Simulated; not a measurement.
# Rh4Ti4As4, PBE: a self-consistent calculation at fixed positions

Program: an electronic-structure code (development build), plane waves with its own PAW datasets. The cell is a slab in vacuum. It was generated, and needn't be a real material.

## Input

Lengths are in Å, energies in eV and positions fractional. Keys for the starting density, mixing and convergence are left out.

```yaml
crystal:
  lattice:
    - [3.956573, 0.0, 0.0]
    - [-0.065671, -6.473603, 0.0]
    - [0.0, 0.0, 20.456647]
  atoms:
    - { symbol: Rh, position: [0.270293, 0.847398, 0.178914] }
    - { symbol: Rh, position: [0.743313, 0.635925, 0.36062] }
    - { symbol: Rh, position: [0.240095, 0.339006, 0.311355] }
    - { symbol: Rh, position: [0.736882, 0.151451, 0.127279] }
    - { symbol: Ti, position: [0.261727, 0.962944, 0.031431] }
    - { symbol: Ti, position: [0.749835, 0.507894, 0.228909] }
    - { symbol: Ti, position: [0.242272, 0.446968, 0.077533] }
    - { symbol: Ti, position: [0.736511, 0.019931, 0.271076] }
    - { symbol: As, position: [0.26767, 0.211036, 0.19523] }
    - { symbol: As, position: [0.747925, 0.245569, 0.013217] }
    - { symbol: As, position: [0.255994, 0.721321, 0.287913] }
    - { symbol: As, position: [0.750171, 0.727629, 0.114638] }
kpoints:
  mp_grid: { grid: [5, 3, 1], shift: [0.5, 0.5, 0.0] }
magnetization:
  spin_polarized: false
scf:
  occupations: { method: fermi_dirac }
  lower_state_search: "off"
hamiltonian:
  pseudopotentials: { kind: paw }
  xc: pbe
basis:
  ecutwfc: 420
```

## Result

- Free energy: -55037.2835 eV per cell, -4586.4403 eV per atom (its zero depends on the PAW datasets)
- Energy extrapolated to zero smearing: -55037.0654 eV per cell
- Valence electrons: 176
- k-points at the start of the run: 8
- Spin: not polarised

Electrons near each atom are the smooth valence density's integral over a sphere (radii in Å: Rh 1.40, Ti 1.40, As 1.40). The spheres may overlap, only waves up to 11 Å⁻¹ are summed, and the values aren't ionic charges.

| Atom | Electrons |
|---|---|
| Rh 1 | 16.53 |
| Rh 2 | 16.05 |
| Rh 3 | 16.16 |
| Rh 4 | 16.46 |
| Ti 5 | 10.54 |
| Ti 6 | 10.78 |
| Ti 7 | 10.65 |
| Ti 8 | 10.64 |
| As 9 | 14.56 |
| As 10 | 14.18 |
| As 11 | 14.45 |
| As 12 | 14.22 |

Long-wave Fourier components of the smooth valence density, as its integral over the cell times exp(-iG·r), in electrons:

| h k l | d, Å | Re | Im |
|---|---|---|---|
| 0 0 1 | 20.457 | 51.4 | -126 |
| 0 0 2 | 10.228 | -38.2 | -34.6 |
| 0 0 3 | 6.819 | 14.0 | -2.61 |
| 0 1 0 | 6.474 | -1.06 | -3.35 |
| 0 1 1 | 6.172 | 23.8 | -13.0 |
| 0 1 -1 | 6.172 | 12.7 | -21.3 |
| 0 1 2 | 5.470 | -4.08 | -34.2 |
| 0 1 -2 | 5.470 | 14.7 | 9.76 |
| 0 0 4 | 5.114 | -0.61 | -26.2 |
| 0 1 3 | 4.695 | -14.8 | -1.56 |
| 0 1 -3 | 4.695 | -19.9 | -6.81 |
| 0 0 5 | 4.091 | -7.40 | 5.49 |
| 0 1 4 | 4.013 | 9.43 | -2.02 |
| 0 1 -4 | 4.013 | 8.29 | -32.5 |

This state isn't known to be the ground state.
